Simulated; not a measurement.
# K2O6RhNa, a composed functional: a self-consistent calculation at fixed positions

Program: an electronic-structure code (development build), plane waves with its own PAW datasets. The cell is a known structure type with other elements put in, at an estimated volume. It was generated, and needn't be a real material.

## Input

Lengths are in Å, energies in eV and positions fractional. Keys for the starting density, mixing and convergence are left out.

```yaml
crystal:
  lattice:
    - [0.0, 4.039581, 4.039581]
    - [4.039581, 0.0, 4.039581]
    - [4.039581, 4.039581, 0.0]
  atoms:
    - { symbol: K, position: [0.25, 0.25, 0.25] }
    - { symbol: K, position: [0.75, 0.75, 0.75] }
    - { symbol: O, position: [0.762, 0.238, 0.238] }
    - { symbol: O, position: [0.238, 0.762, 0.238] }
    - { symbol: O, position: [0.238, 0.762, 0.762] }
    - { symbol: O, position: [0.762, 0.238, 0.762] }
    - { symbol: O, position: [0.238, 0.238, 0.762] }
    - { symbol: O, position: [0.762, 0.762, 0.238] }
    - { symbol: Rh, position: [0.0, 0.0, 0.0] }
    - { symbol: Na, position: [0.5, 0.5, 0.5] }
kpoints:
  mp_grid: { grid: [4, 4, 4], shift: [0.0, 0.0, 0.0] }
magnetization:
  spin_polarized: false
scf:
  occupations: { method: tetrahedron }
  lower_state_search: "off"
hamiltonian:
  pseudopotentials: { kind: paw }
  xc: { exchange: r2scan, correlation: pbe }
basis:
  ecutwfc: 500
```

## Result

- Free energy: -14391.1840 eV per cell, -1439.1184 eV per atom (its zero depends on the PAW datasets)
- Valence electrons: 80
- k-points at the start of the run: 8
- Spin: not polarised

Electrons near each atom are the smooth valence density's integral over a sphere (radii in Å: K 1.40, O 0.95, Rh 1.40, Na 1.40). The spheres may overlap, only waves up to 11 Å⁻¹ are summed, and the values aren't ionic charges.

| Atom | Electrons |
|---|---|
| K 1 | 7.87 |
| K 2 | 7.87 |
| O 3 | 5.56 |
| O 4 | 5.56 |
| O 5 | 5.56 |
| O 6 | 5.56 |
| O 7 | 5.56 |
| O 8 | 5.56 |
| Rh 9 | 17.13 |
| Na 10 | 9.02 |

Long-wave Fourier components of the smooth valence density, as its integral over the cell times exp(-iG·r), in electrons:

| h k l | d, Å | Re | Im |
|---|---|---|---|
| 0 0 1 | 4.665 | 8.04 | 0.00 |
| 0 1 0 | 4.665 | 8.04 | 0.00 |
| 1 0 0 | 4.665 | 8.04 | 0.00 |
| 1 1 1 | 4.665 | 8.04 | 0.00 |
| 0 1 1 | 4.040 | 17.7 | 0.00 |
| 1 0 1 | 4.040 | 17.7 | 0.00 |
| 1 1 0 | 4.040 | 17.7 | 0.00 |
| 0 1 -1 | 2.856 | 17.7 | 0.00 |
| 1 0 -1 | 2.856 | 17.7 | 0.00 |
| 1 1 2 | 2.856 | 17.7 | 0.00 |
| 1 2 1 | 2.856 | 17.7 | 0.00 |
| 1 -1 0 | 2.856 | 17.7 | 0.00 |
| 2 1 1 | 2.856 | 17.7 | 0.00 |
| 0 1 2 | 2.436 | 1.83 | 0.00 |

This state isn't known to be the ground state.
